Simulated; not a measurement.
# O18Ba6Mo3Mn3, a composed functional: a self-consistent calculation at fixed positions

Program: an electronic-structure code (development build), plane waves with its own PAW datasets. The cell is a slab in vacuum. It was generated, and needn't be a real material.

## Input

Lengths are in Å, energies in eV and positions fractional. Keys for the starting density, mixing and convergence are left out.

```yaml
crystal:
  lattice:
    - [5.871883, 0.0, 0.0]
    - [-2.905268, -5.078186, 0.0]
    - [0.0, 0.0, 21.434178]
  atoms:
    - { symbol: O, position: [0.598885, 0.982767, 0.202718], spin: 0.6 }
    - { symbol: O, position: [0.916466, 0.653833, 0.419123], spin: 0.6 }
    - { symbol: O, position: [0.231662, 0.317713, 0.644836], spin: 0.6 }
    - { symbol: O, position: [0.396847, 0.140291, 0.092662], spin: 0.6 }
    - { symbol: O, position: [0.752025, 0.837121, 0.304409], spin: 0.6 }
    - { symbol: O, position: [0.074124, 0.470728, 0.532781], spin: 0.6 }
    - { symbol: O, position: [0.863159, 0.606849, 0.084771], spin: 0.6 }
    - { symbol: O, position: [0.182414, 0.271173, 0.312073], spin: 0.6 }
    - { symbol: O, position: [0.522345, 0.915031, 0.5317], spin: 0.6 }
    - { symbol: O, position: [0.024231, 0.448183, 0.187333], spin: 0.6 }
    - { symbol: O, position: [0.390266, 0.13791, 0.415152], spin: 0.6 }
    - { symbol: O, position: [0.674722, 0.775992, 0.646289], spin: 0.6 }
    - { symbol: O, position: [0.868344, 0.125386, 0.089673], spin: 0.6 }
    - { symbol: O, position: [0.226532, 0.795456, 0.305379], spin: 0.6 }
    - { symbol: O, position: [0.542088, 0.456496, 0.527954], spin: 0.6 }
    - { symbol: O, position: [0.559078, 0.462782, 0.195489], spin: 0.6 }
    - { symbol: O, position: [0.891721, 0.104693, 0.415181], spin: 0.6 }
    - { symbol: O, position: [0.236655, 0.774634, 0.64569], spin: 0.6 }
    - { symbol: Ba, position: [0.350734, 0.617343, 0.083896], spin: 0.6 }
    - { symbol: Ba, position: [0.704179, 0.249424, 0.312464], spin: 0.6 }
    - { symbol: Ba, position: [0.063507, 0.980497, 0.53846], spin: 0.6 }
    - { symbol: Ba, position: [0.068191, 0.957696, 0.199378], spin: 0.6 }
    - { symbol: Ba, position: [0.367128, 0.589546, 0.421021], spin: 0.6 }
    - { symbol: Ba, position: [0.722417, 0.273773, 0.646715], spin: 0.6 }
    - { symbol: Mo, position: [0.718128, 0.289602, 0.134846], spin: 3.0 }
    - { symbol: Mo, position: [0.026036, 0.934002, 0.371304], spin: -3.0 }
    - { symbol: Mo, position: [0.371487, 0.641296, 0.591584], spin: 3.0 }
    - { symbol: Mn, position: [0.044943, 0.973393, 0.022567], spin: -1.3 }
    - { symbol: Mn, position: [0.375576, 0.627863, 0.253579], spin: 1.3 }
    - { symbol: Mn, position: [0.723101, 0.267403, 0.477479], spin: 1.3 }
kpoints:
  mp_grid: { grid: [4, 4, 1], shift: [0.0, 0.5, 0.0] }
magnetization:
  spin_polarized: true
scf:
  occupations: { method: fermi_dirac, width: 0.0131 }
  lower_state_search: "off"
hamiltonian:
  pseudopotentials: { kind: paw }
  xc: { exchange: { slater: 0.38, pbe: 0.62 }, correlation: lda }
basis:
  ecutwfc: 420
```

## Result

- Free energy: -72292.0474 eV per cell, -2409.7349 eV per atom (its zero depends on the PAW datasets)
- Valence electrons: 255
- Spin: collinear

Electrons near each atom are the smooth valence density's integral over a sphere (radii in Å: O 0.95, Ba 1.40, Mo 1.40, Mn 1.40). The spheres may overlap, only waves up to 11 Å⁻¹ are summed, and the values aren't ionic charges. The spin moments are the program's own, from other spheres that don't overlap.

| Atom | Electrons | Spin moment, μB |
|---|---|---|
| O 1 | 5.63 | 0.00 |
| O 2 | 5.77 | 0.03 |
| O 3 | 5.58 | -0.01 |
| O 4 | 5.69 | -0.04 |
| O 5 | 5.65 | 0.04 |
| O 6 | 5.70 | 0.04 |
| O 7 | 5.65 | -0.06 |
| O 8 | 5.63 | 0.03 |
| O 9 | 5.73 | 0.05 |
| O 10 | 5.69 | 0.02 |
| O 11 | 5.64 | 0.03 |
| O 12 | 5.60 | -0.01 |
| O 13 | 5.70 | -0.05 |
| O 14 | 5.65 | 0.04 |
| O 15 | 5.60 | 0.05 |
| O 16 | 5.61 | 0.00 |
| O 17 | 5.77 | 0.01 |
| O 18 | 5.69 | 0.00 |
| Ba 19 | 7.34 | -0.01 |
| Ba 20 | 7.42 | 0.00 |
| Ba 21 | 7.37 | 0.00 |
| Ba 22 | 7.38 | 0.00 |
| Ba 23 | 7.40 | 0.00 |
| Ba 24 | 7.31 | 0.00 |
| Mo 25 | 13.45 | -0.01 |
| Mo 26 | 13.54 | 0.11 |
| Mo 27 | 13.60 | 0.02 |
| Mn 28 | 13.75 | -4.17 |
| Mn 29 | 14.29 | 3.33 |
| Mn 30 | 14.17 | 3.72 |

Long-wave Fourier components of the smooth valence density, as its integral over the cell times exp(-iG·r), in electrons:

| h k l | d, Å | Re | Im |
|---|---|---|---|
| 0 0 1 | 21.434 | -57.7 | -84.0 |
| 0 0 2 | 10.717 | 18.9 | -47.5 |
| 0 0 3 | 7.145 | 3.70 | -1.51 |
| 0 0 4 | 5.359 | -16.5 | -12.1 |
| 1 0 0 | 5.097 | 2.25 | -1.10 |
| 0 1 0 | 5.078 | 4.23 | -1.28 |
| 1 -1 0 | 5.070 | -4.03 | 9.42 |
| 1 0 1 | 4.958 | 18.4 | -3.08 |
| 1 0 -1 | 4.958 | 7.62 | 9.77 |
| 0 1 1 | 4.941 | 5.07 | -9.43 |
| 0 1 -1 | 4.941 | 13.8 | 3.25 |
| 1 -1 1 | 4.934 | 6.14 | -13.5 |
| 1 -1 -1 | 4.934 | 12.9 | -13.6 |
| 1 0 2 | 4.603 | 15.0 | 24.2 |

This state isn't known to be the ground state.
